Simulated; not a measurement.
# Re2Ag2K4, r2SCAN: a self-consistent calculation at fixed positions

Program: an electronic-structure code (development build), plane waves with its own PAW datasets. The cell is a known structure type with other elements put in, at an estimated volume. It was generated, and needn't be a real material.

## Input

Lengths are in Å, energies in eV and positions fractional. Keys for the starting density, mixing and convergence are left out.

```yaml
crystal:
  lattice:
    - [5.08976069, 4.03903349, 0.0]
    - [5.08976069, -4.03903349, 0.0]
    - [0.0, 0.0, -6.10192864]
  atoms:
    - { symbol: Re, position: [0.2302, 0.7698, 0.75] }
    - { symbol: Re, position: [0.7698, 0.2302, 0.25] }
    - { symbol: Ag, position: [0.496, 0.496, 0.0] }
    - { symbol: Ag, position: [0.504, 0.504, 0.5] }
    - { symbol: K, position: [0.678, 0.976, 0.737] }
    - { symbol: K, position: [0.322, 0.024, 0.237] }
    - { symbol: K, position: [0.976, 0.678, 0.263] }
    - { symbol: K, position: [0.024, 0.322, 0.763] }
kpoints:
  mp_grid: { grid: [3, 3, 3], shift: [0.0, 0.0, 0.5] }
magnetization:
  spin_polarized: false
scf:
  occupations: { method: fermi_dirac }
  lower_state_search: "off"
hamiltonian:
  pseudopotentials: { kind: paw }
  xc: r2scan
basis:
  ecutwfc: 500
```

## Result

- Free energy: -43127.0667 eV per cell, -5390.8833 eV per atom (its zero depends on the PAW datasets)
- Energy extrapolated to zero smearing: -43126.8128 eV per cell
- Valence electrons: 104
- k-points at the start of the run: 8
- Spin: not polarised

Electrons near each atom are the smooth valence density's integral over a sphere (radii in Å: Re 1.40, Ag 1.40, K 1.40). The spheres may overlap, only waves up to 11 Å⁻¹ are summed, and the values aren't ionic charges.

| Atom | Electrons |
|---|---|
| Re 1 | 13.33 |
| Re 2 | 13.33 |
| Ag 3 | 18.10 |
| Ag 4 | 18.10 |
| K 5 | 7.86 |
| K 6 | 7.86 |
| K 7 | 7.86 |
| K 8 | 7.86 |

Long-wave Fourier components of the smooth valence density, as its integral over the cell times exp(-iG·r), in electrons:

| h k l | d, Å | Re | Im |
|---|---|---|---|
| 0 1 0 | 6.328 | -22.9 | 0.00 |
| 1 0 0 | 6.328 | -22.9 | 0.00 |
| 1 1 0 | 5.090 | 40.8 | 0.00 |
| 0 1 1 | 4.392 | -12.5 | -1.90 |
| 0 1 -1 | 4.392 | 12.5 | -1.90 |
| 1 0 1 | 4.392 | 12.5 | -1.90 |
| 1 0 -1 | 4.392 | -12.5 | -1.90 |
| 1 -1 0 | 4.039 | 1.84 | 0.00 |
| 1 1 1 | 3.909 | 0.00 | -0.16 |
| 1 1 -1 | 3.909 | 0.00 | -0.16 |
| 1 -1 1 | 3.368 | -16.5 | 0.00 |
| 1 -1 -1 | 3.368 | 16.5 | 0.00 |
| 0 2 0 | 3.164 | 12.9 | 0.00 |
| 2 0 0 | 3.164 | 12.9 | 0.00 |

This state isn't known to be the ground state.
